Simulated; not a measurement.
# Ir4Si4Nb4, a composed functional: a self-consistent calculation at fixed positions

Program: an electronic-structure code (development build), plane waves with its own PAW datasets. The cell is a crystal's, with a point defect. It was generated, and needn't be a real material.

## Input

Lengths are in Å, energies in eV and positions fractional. Keys for the starting density, mixing and convergence are left out.

```yaml
crystal:
  lattice:
    - [6.358341, -0.016804, 0.005216]
    - [-0.009944, 3.826909, -0.017673]
    - [0.005919, -0.033889, 7.204879]
  atoms:
    - { symbol: Ir, position: [0.736307, 0.235645, 0.380288] }
    - { symbol: Si, position: [0.770823, 0.752767, 0.870236] }
    - { symbol: Si, position: [0.216055, 0.251044, 0.123725] }
    - { symbol: Si, position: [0.265638, 0.744674, 0.633522] }
    - { symbol: Nb, position: [0.978843, 0.245753, 0.664509] }
    - { symbol: Nb, position: [0.524882, 0.734679, 0.17455] }
    - { symbol: Nb, position: [0.482442, 0.247885, 0.830014] }
    - { symbol: Nb, position: [0.029735, 0.747885, 0.322473] }
    - { symbol: Ir, position: [0.366334, 0.247315, 0.435508] }
    - { symbol: Ir, position: [0.144433, 0.746677, 0.93561] }
    - { symbol: Si, position: [0.861079, 0.240312, 0.062195] }
    - { symbol: Ir, position: [0.645659, 0.749283, 0.563317] }
kpoints:
  mp_grid: { grid: [3, 5, 3], shift: [0.5, 0.5, 0.5] }
magnetization:
  spin_polarized: false
scf:
  occupations: { method: cold, width: 0.0838 }
  lower_state_search: "off"
hamiltonian:
  pseudopotentials: { kind: paw }
  xc: { exchange: slater, correlation: lda }
basis:
  ecutwfc: 420
```

## Result

- Free energy: -66864.8886 eV per cell, -5572.0740 eV per atom (its zero depends on the PAW datasets)
- Energy extrapolated to zero smearing: -66864.8869 eV per cell
- Valence electrons: 136
- k-points at the start of the run: 23
- Spin: not polarised

Electrons near each atom are the smooth valence density's integral over a sphere (radii in Å: Ir 1.40, Si 1.40, Nb 1.40). The spheres may overlap, only waves up to 11 Å⁻¹ are summed, and the values aren't ionic charges.

| Atom | Electrons |
|---|---|
| Ir 1 | 16.82 |
| Si 2 | 4.13 |
| Si 3 | 4.25 |
| Si 4 | 4.23 |
| Nb 5 | 11.49 |
| Nb 6 | 11.42 |
| Nb 7 | 11.42 |
| Nb 8 | 11.47 |
| Ir 9 | 16.45 |
| Ir 10 | 16.48 |
| Si 11 | 3.85 |
| Ir 12 | 16.59 |

Long-wave Fourier components of the smooth valence density, as the integral over the cell of the density times exp(-iG·r), in electrons:

| h k l | d, Å | Re | Im |
|---|---|---|---|
| 0 0 1 | 7.205 | -20.2 | -3.90 |
| 1 0 0 | 6.358 | -8.59 | 3.06 |
| 1 0 1 | 4.771 | 12.2 | -13.4 |
| 1 0 -1 | 4.763 | 4.32 | -20.1 |
| 0 1 0 | 3.827 | 0.46 | 0.04 |
| 0 0 2 | 3.602 | 7.92 | 16.9 |
| 0 1 -1 | 3.393 | -3.91 | 16.1 |
| 0 1 1 | 3.367 | 1.31 | 16.2 |
| 1 -1 0 | 3.286 | -2.23 | -6.05 |
| 1 1 0 | 3.271 | 3.16 | 8.14 |
| 2 0 0 | 3.179 | 6.88 | -11.8 |
| 1 0 2 | 3.136 | 3.52 | -2.00 |
| 1 0 -2 | 3.132 | -11.5 | -5.55 |
| 1 -1 1 | 3.000 | -12.6 | -1.97 |

This state isn't known to be the ground state.
